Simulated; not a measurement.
# Cu2Se4K2, RPBE with spin-orbit coupling: a self-consistent calculation at fixed positions

Program: an electronic-structure code (development build), plane waves with its own PAW datasets. The cell is a known structure type with other elements put in, then strained and with its atoms displaced. It was generated, and needn't be a real material.

## Input

Lengths are in Å, energies in eV and positions fractional. Keys for the starting density, mixing and convergence are left out.

```yaml
crystal:
  lattice:
    - [7.564187, -0.025704, -0.071326]
    - [-0.025704, 7.545019, -0.051068]
    - [-0.033954, -0.02431, 3.660283]
  atoms:
    - { symbol: Cu, position: [0.504596, 0.990676, 0.971155] }
    - { symbol: Cu, position: [0.994042, 0.50874, 0.981613] }
    - { symbol: Se, position: [0.36342, 0.155487, 0.527589] }
    - { symbol: Se, position: [0.839663, 0.356732, 0.523554] }
    - { symbol: Se, position: [0.66646, 0.831929, 0.508876] }
    - { symbol: Se, position: [0.161793, 0.651538, 0.512851] }
    - { symbol: K, position: [0.00944, 0.981497, 0.004125] }
    - { symbol: K, position: [0.506622, 0.504528, 0.988615] }
kpoints:
  mp_grid: { grid: [3, 3, 5], shift: [0.0, 0.5, 0.0] }
magnetization:
  noncollinear: true
  spin_orbit: true
scf:
  occupations: { method: fermi_dirac }
hamiltonian:
  pseudopotentials: { kind: paw_fr }
  xc: rpbe
total_charge: -1
basis:
  ecutwfc: 420
```

## Result

- Free energy: -38243.8558 eV per cell, -4780.4820 eV per atom (its zero depends on the PAW datasets)
- Energy extrapolated to zero smearing: -38243.7980 eV per cell
- Valence electrons: 121
- k-points at the start of the run: 23
- Spin: spinor wavefunctions, with every site's spin moment under 0.01 μB

Electrons near each atom are the smooth valence density's integral over a sphere (radii in Å: Cu 1.40, Se 1.40, K 1.40). The spheres may overlap, only waves up to 11 Å⁻¹ are summed, and the values aren't ionic charges.

| Atom | Electrons |
|---|---|
| Cu 1 | 18.54 |
| Cu 2 | 18.58 |
| Se 3 | 15.07 |
| Se 4 | 15.06 |
| Se 5 | 15.04 |
| Se 6 | 15.06 |
| K 7 | 7.87 |
| K 8 | 7.89 |

Long-wave Fourier components of the smooth valence density, as its integral over the cell times exp(-iG·r), in electrons:

| h k l | d, Å | Re | Im |
|---|---|---|---|
| 1 0 0 | 7.563 | -1.45 | 2.62 |
| 0 1 0 | 7.544 | -2.30 | 4.29 |
| 1 -1 0 | 5.360 | -37.3 | -3.49 |
| 1 1 0 | 5.323 | -38.1 | 0.91 |
| 2 0 0 | 3.781 | 24.7 | 0.64 |
| 0 2 0 | 3.772 | 25.4 | 0.65 |
| 0 0 1 | 3.659 | -6.00 | 10.5 |
| 2 -1 0 | 3.390 | -33.2 | 0.27 |
| 1 -2 0 | 3.385 | 38.2 | -0.50 |
| 2 1 0 | 3.371 | 37.7 | -2.66 |
| 1 2 0 | 3.366 | -33.6 | 0.52 |
| 1 0 -1 | 3.319 | 1.07 | 1.41 |
| 0 1 -1 | 3.310 | 0.12 | 1.16 |
| 0 1 1 | 3.275 | 2.97 | 1.72 |

This state isn't known to be the ground state.
